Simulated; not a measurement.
# CrFeF5, r2SCAN +U: a self-consistent calculation at fixed positions

Program: an electronic-structure code (development build), plane waves with its own PAW datasets. The cell is a known structure type with other elements put in, at an estimated volume. It was generated, and needn't be a real material.

## Input

Lengths are in Å, energies in eV and positions fractional. Keys for the starting density, mixing and convergence are left out.

```yaml
crystal:
  lattice:
    - [0.0, 0.0, 3.45098109]
    - [3.53961757, -2.98198623, 1.72549005]
    - [3.53961757, 2.98198623, -1.72549005]
  atoms:
    - { symbol: Cr, position: [0.0, 0.0, 0.0], spin: 3.0 }
    - { symbol: Fe, position: [0.0, 0.5, 0.5], spin: -4.0 }
    - { symbol: F, position: [0.0, 0.74, 0.74], spin: 0.0 }
    - { symbol: F, position: [0.0, 0.26, 0.26], spin: 0.0 }
    - { symbol: F, position: [0.5, 0.5, 0.5], spin: 0.0 }
    - { symbol: F, position: [0.71, 0.79, 0.21], spin: 0.0 }
    - { symbol: F, position: [0.29, 0.21, 0.79], spin: 0.0 }
kpoints:
  mp_grid: { grid: [6, 4, 4], shift: [0.5, 0.0, 0.0] }
magnetization:
  spin_polarized: true
scf:
  occupations: { method: cold, width: 0.037 }
hamiltonian:
  pseudopotentials: { kind: paw }
  xc: r2scan
  hubbard:
    projectors: all-electron-ortho-atomic
    sites:
      - { species: Cr, l: d, u: 7.07, j: 0.68 }
      - { species: Fe, l: d, u: 5.91, j: 0.47 }
basis:
  ecutwfc: 500
```

## Result

- Free energy: -11914.2692 eV per cell, -1702.0385 eV per atom (its zero depends on the PAW datasets)
- Energy extrapolated to zero smearing: -11914.2692 eV per cell
- Valence electrons: 65
- k-points at the start of the run: 30
- Spin: collinear
- Total spin moment of the cell: about -1.0 μB

Electrons near each atom are the smooth valence density's integral over a sphere (radii in Å: Cr 1.40, Fe 1.40, F 0.96). The spheres may overlap, only waves up to 11 Å⁻¹ are summed, and the values aren't ionic charges. The spin moments are the program's own, from other spheres that don't overlap.

| Atom | Electrons | Spin moment, μB |
|---|---|---|
| Cr 1 | 13.75 | 2.95 |
| Fe 2 | 19.35 | -3.88 |
| F 3 | 6.96 | -0.08 |
| F 4 | 6.96 | -0.08 |
| F 5 | 7.01 | -0.15 |
| F 6 | 6.91 | -0.07 |
| F 7 | 6.91 | -0.07 |

Long-wave Fourier components of the smooth valence density, as its integral over the cell times exp(-iG·r), in electrons:

| h k l | d, Å | Re | Im |
|---|---|---|---|
| 0 0 1 | 4.561 | -5.84 | 0.00 |
| 0 1 0 | 4.561 | -5.84 | 0.00 |
| 0 1 1 | 3.540 | 28.2 | 0.00 |
| 1 0 -1 | 3.102 | -8.09 | 0.00 |
| 1 1 0 | 3.102 | -8.09 | 0.00 |
| 1 1 -1 | 2.987 | 23.2 | 0.00 |
| 1 0 0 | 2.987 | 23.2 | 0.00 |
| 0 1 -1 | 2.982 | 27.2 | 0.00 |
| 1 0 -2 | 2.283 | 1.05 | 0.00 |
| 1 1 1 | 2.283 | 1.05 | 0.00 |
| 1 2 0 | 2.283 | 1.05 | 0.00 |
| 1 -1 -1 | 2.283 | 1.05 | 0.00 |
| 0 0 2 | 2.281 | 4.44 | 0.00 |
| 0 2 0 | 2.281 | 4.44 | 0.00 |

This state isn't known to be the ground state.
